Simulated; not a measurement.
# Fe2O4Ag2, r2SCAN +U: a self-consistent calculation at fixed positions

Program: an electronic-structure code (development build), plane waves with its own PAW datasets. The cell is strained, with displaced atoms. It was generated, and needn't be a real material.

## Input

Lengths are in Å, energies in eV and positions fractional. Keys for the starting density, mixing and convergence are left out.

```yaml
crystal:
  lattice:
    - [1.493274, 2.574061, -0.001556]
    - [-1.524054, 2.591832, -0.004443]
    - [0.011776, -0.014127, 12.346241]
  atoms:
    - { symbol: Fe, position: [0.990425, 0.043988, 0.008649] }
    - { symbol: Fe, position: [0.008082, 0.984915, 0.491849] }
    - { symbol: O, position: [0.328399, 0.351693, 0.09446] }
    - { symbol: O, position: [0.663239, 0.667217, 0.583169] }
    - { symbol: O, position: [0.36174, 0.312569, 0.430682] }
    - { symbol: O, position: [0.675802, 0.704081, 0.913812] }
    - { symbol: Ag, position: [0.34079, 0.352598, 0.251334] }
    - { symbol: Ag, position: [0.635113, 0.682975, 0.749189] }
kpoints:
  mp_grid: { grid: [7, 7, 2], shift: [0.0, 0.0, 0.0] }
magnetization:
  spin_polarized: true
scf:
  occupations: { method: fermi_dirac, width: 0.0164 }
hamiltonian:
  pseudopotentials: { kind: paw }
  xc: r2scan
  hubbard:
    projectors: all-electron-ortho-atomic
    sites: [{ species: Fe, l: d, u_eff: 1.99 }]
basis:
  ecutwfc: 500
```

## Result

- Free energy: -26450.1777 eV per cell, -3306.2722 eV per atom (its zero depends on the PAW datasets)
- Energy extrapolated to zero smearing: -26450.1777 eV per cell
- Valence electrons: 94
- k-points at the start of the run: 50
- Spin: collinear
- Total spin moment of the cell: about 0.0 μB

Electrons near each atom are the smooth valence density's integral over a sphere (radii in Å: Fe 1.40, O 0.95, Ag 1.40). The spheres may overlap, only waves up to 11 Å⁻¹ are summed, and the values aren't ionic charges. The spin moments are the program's own, from other spheres that don't overlap.

| Atom | Electrons | Spin moment, μB |
|---|---|---|
| Fe 1 | 15.60 | -3.92 |
| Fe 2 | 16.25 | 3.82 |
| O 3 | 5.81 | -0.26 |
| O 4 | 5.74 | 0.32 |
| O 5 | 5.86 | 0.27 |
| O 6 | 5.71 | -0.34 |
| Ag 7 | 18.24 | -0.01 |
| Ag 8 | 18.20 | -0.01 |

Long-wave Fourier components of the smooth valence density, as the integral over the cell of the density times exp(-iG·r), in electrons:

| h k l | d, Å | Re | Im |
|---|---|---|---|
| 0 0 1 | 12.346 | -0.79 | -1.40 |
| 0 0 2 | 6.173 | 5.76 | -0.82 |
| 0 0 3 | 4.115 | -2.16 | -3.70 |
| 0 0 4 | 3.087 | 39.1 | 0.82 |
| 0 1 0 | 2.619 | 1.54 | -0.19 |
| 1 0 0 | 2.592 | -1.48 | -0.54 |
| 1 1 0 | 2.583 | 3.17 | -0.45 |
| 0 1 -1 | 2.563 | 26.0 | -4.21 |
| 0 1 1 | 2.560 | -26.2 | -1.23 |
| 1 0 1 | 2.537 | -23.1 | -1.07 |
| 1 0 -1 | 2.536 | 25.3 | 3.29 |
| 1 1 -1 | 2.529 | -27.4 | 0.31 |
| 1 1 1 | 2.527 | 26.0 | -4.68 |
| 0 0 5 | 2.469 | -2.54 | -5.44 |

This state isn't known to be the ground state.
